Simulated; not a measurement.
# CaNaO4, a composed functional: a self-consistent calculation at fixed positions

Program: an electronic-structure code (development build), plane waves with its own PAW datasets. The cell is a known structure type with other elements put in, at an estimated volume. It was generated, and needn't be a real material.

## Input

Lengths are in Å, energies in eV and positions fractional. Keys for the starting density, mixing and convergence are left out.

```yaml
crystal:
  lattice:
    - [1.98144, 3.43195, 0.0]
    - [-1.98144, 3.43195, 0.0]
    - [0.0, -2.287967, 5.89989]
  atoms:
    - { symbol: Ca, position: [0.0, 0.0, 0.0] }
    - { symbol: Na, position: [0.5, 0.5, 0.5] }
    - { symbol: O, position: [0.1069, 0.1069, 0.3207] }
    - { symbol: O, position: [0.8931, 0.8931, 0.6793] }
    - { symbol: O, position: [0.3488, 0.3488, 0.0464] }
    - { symbol: O, position: [0.6512, 0.6512, 0.9536] }
kpoints:
  mp_grid: { grid: [5, 5, 3], shift: [0.5, 0.5, 0.5] }
magnetization:
  spin_polarized: false
scf:
  occupations: { method: fermi_dirac }
  lower_state_search: "off"
hamiltonian:
  pseudopotentials: { kind: paw }
  xc: { exchange: r2scan, correlation: pbe }
basis:
  ecutwfc: 500
```

## Result

- Free energy: -5574.1528 eV per cell, -929.0255 eV per atom (its zero depends on the PAW datasets)
- Energy extrapolated to zero smearing: -5574.0272 eV per cell
- Valence electrons: 43
- k-points at the start of the run: 24
- Spin: not polarised

Electrons near each atom are the smooth valence density's integral over a sphere (radii in Å: Ca 1.40, Na 1.40, O 0.95). The spheres may overlap, only waves up to 11 Å⁻¹ are summed, and the values aren't ionic charges.

| Atom | Electrons |
|---|---|
| Ca 1 | 9.45 |
| Na 2 | 8.25 |
| O 3 | 5.43 |
| O 4 | 5.43 |
| O 5 | 5.35 |
| O 6 | 5.35 |

Long-wave Fourier components of the smooth valence density, as its integral over the cell times exp(-iG·r), in electrons:

| h k l | d, Å | Re | Im |
|---|---|---|---|
| 0 0 1 | 5.900 | 6.01 | 0.00 |
| 1 1 -1 | 3.369 | 1.16 | 0.00 |
| 0 1 0 | 3.369 | 1.16 | 0.00 |
| 1 0 0 | 3.369 | 1.16 | 0.00 |
| 1 1 0 | 3.200 | 12.0 | 0.00 |
| 0 1 -1 | 3.200 | 12.0 | 0.00 |
| 1 0 -1 | 3.200 | 12.0 | 0.00 |
| 0 0 2 | 2.950 | 13.7 | 0.00 |
| 0 1 1 | 2.712 | -2.15 | 0.00 |
| 1 0 1 | 2.712 | -2.15 | 0.00 |
| 1 1 -2 | 2.712 | -2.15 | 0.00 |
| 0 1 -2 | 2.464 | -9.07 | 0.00 |
| 1 0 -2 | 2.464 | -9.07 | 0.00 |
| 1 1 1 | 2.464 | -9.07 | 0.00 |

This state isn't known to be the ground state.
